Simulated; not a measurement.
# SbO3, r2SCAN: a self-consistent calculation at fixed positions

Program: an electronic-structure code (development build), plane waves with its own PAW datasets. The system is an isolated atom, molecule or cluster in a periodic box.

## Input

Lengths are in Å, energies in eV and positions fractional. Keys for the starting density, mixing and convergence are left out.

```yaml
crystal:
  lattice:
    - [13.69248, 0.0, 0.0]
    - [0.0, 12.34311, 0.0]
    - [0.0, 0.0, 14.195255]
  atoms:
    - { symbol: Sb, position: [0.529416229, 0.538378849, 0.507065292] }
    - { symbol: O, position: [0.416129192, 0.508851413, 0.508562436] }
    - { symbol: O, position: [0.572353952, 0.50350967, 0.401390506] }
    - { symbol: O, position: [0.583870808, 0.461621151, 0.598609494] }
kpoints:
  mp_grid: { grid: [1, 1, 1], shift: [0.0, 0.0, 0.0] }
magnetization:
  spin_polarized: true
scf:
  occupations: { method: cold, width: 0.0205 }
hamiltonian:
  pseudopotentials: { kind: paw }
  xc: r2scan
basis:
  ecutwfc: 500
```

## Result

- Free energy: -8192.7679 eV per cell, -2048.1920 eV per atom (its zero depends on the PAW datasets)
- Energy extrapolated to zero smearing: -8192.7679 eV per cell
- Valence electrons: 33
- k-points at the start of the run: 1
- Spin: collinear
- Total spin moment of the cell: about 1.0 μB

Electrons near each atom are the smooth valence density's integral over a sphere (radii in Å: Sb 1.40, O 0.95). The spheres may overlap, only waves up to 11 Å⁻¹ are summed, and the values aren't ionic charges. The spin moments are the program's own, from other spheres that don't overlap.

| Atom | Electrons | Spin moment, μB |
|---|---|---|
| Sb 1 | 15.50 | 0.00 |
| O 2 | 5.88 | 0.15 |
| O 3 | 5.77 | 0.05 |
| O 4 | 5.54 | 0.63 |

Long-wave Fourier components of the smooth valence density, as its integral over the cell times exp(-iG·r), in electrons:

| h k l | d, Å | Re | Im |
|---|---|---|---|
| 0 0 1 | 14.195 | -30.0 | 0.82 |
| 1 0 0 | 13.693 | -29.7 | 5.17 |
| 0 1 0 | 12.343 | -31.6 | 2.23 |
| 1 0 1 | 9.855 | 27.0 | -4.63 |
| 1 0 -1 | 9.855 | 27.1 | -3.34 |
| 0 1 1 | 9.314 | 29.4 | -3.09 |
| 0 1 -1 | 9.314 | 27.9 | -1.71 |
| 1 1 0 | 9.168 | 28.7 | -7.13 |
| 1 -1 0 | 9.168 | 28.1 | -2.65 |
| 1 1 1 | 7.701 | -26.7 | 7.09 |
| 1 1 -1 | 7.701 | -25.4 | 5.15 |
| 1 -1 1 | 7.701 | -25.0 | 1.45 |
| 1 -1 -1 | 7.701 | -26.4 | 1.28 |
| 0 0 2 | 7.098 | 22.3 | -1.57 |

This state isn't known to be the ground state.
